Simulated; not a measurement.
# ZnHgI4, r2SCAN: a self-consistent calculation at fixed positions

Program: an electronic-structure code (development build), plane waves with its own PAW datasets. The cell is a crystal's, with a point defect. It was generated, and needn't be a real material.

## Input

Lengths are in Å, energies in eV and positions fractional. Keys for the starting density, mixing and convergence are left out.

```yaml
crystal:
  lattice:
    - [4.405729, -0.023011, 0.06224]
    - [-0.023011, 4.247319, 0.001376]
    - [0.175665, 0.003883, 11.836956]
  atoms:
    - { symbol: Zn, position: [0.219226, 0.761665, 0.249269] }
    - { symbol: Hg, position: [0.8018, 0.24261, 0.743033] }
    - { symbol: I, position: [0.238601, 0.240702, 0.403725] }
    - { symbol: I, position: [0.235953, 0.261198, 0.905813] }
    - { symbol: I, position: [0.793525, 0.75324, 0.600643] }
    - { symbol: I, position: [0.78691, 0.770786, 0.116963] }
kpoints:
  mp_grid: { grid: [4, 4, 2], shift: [0.5, 0.5, 0.5] }
magnetization:
  spin_polarized: false
scf:
  occupations: { method: fermi_dirac }
  lower_state_search: "off"
hamiltonian:
  pseudopotentials: { kind: paw }
  xc: r2scan
basis:
  ecutwfc: 500
```

## Result

- Free energy: -47268.1168 eV per cell, -7878.0195 eV per atom (its zero depends on the PAW datasets)
- Energy extrapolated to zero smearing: -47268.1168 eV per cell
- Valence electrons: 100
- k-points at the start of the run: 16
- Spin: not polarised

Electrons near each atom are the smooth valence density's integral over a sphere (radii in Å: Zn 1.40, Hg 1.40, I 1.40). The spheres may overlap, only waves up to 11 Å⁻¹ are summed, and the values aren't ionic charges.

| Atom | Electrons |
|---|---|
| Zn 1 | 11.02 |
| Hg 2 | 18.57 |
| I 3 | 15.07 |
| I 4 | 15.07 |
| I 5 | 15.11 |
| I 6 | 15.11 |

Long-wave Fourier components of the smooth valence density, as its integral over the cell times exp(-iG·r), in electrons:

| h k l | d, Å | Re | Im |
|---|---|---|---|
| 0 0 1 | 11.833 | -1.71 | 6.18 |
| 0 0 2 | 5.917 | -11.5 | -2.79 |
| 1 0 0 | 4.404 | 15.5 | 4.49 |
| 0 1 0 | 4.247 | 3.21 | -5.87 |
| 1 0 1 | 4.167 | -23.5 | 1.76 |
| 1 0 -1 | 4.089 | 22.2 | -4.59 |
| 0 1 1 | 3.999 | 24.8 | -2.07 |
| 0 1 -1 | 3.996 | -25.5 | 1.59 |
| 0 0 3 | 3.944 | -1.03 | -3.48 |
| 1 0 2 | 3.583 | 40.1 | -12.7 |
| 1 0 -2 | 3.485 | -48.0 | -3.93 |
| 0 1 2 | 3.452 | 40.6 | -0.72 |
| 0 1 -2 | 3.449 | -42.9 | 2.97 |
| 1 -1 0 | 3.074 | 20.6 | 0.52 |

This state isn't known to be the ground state.
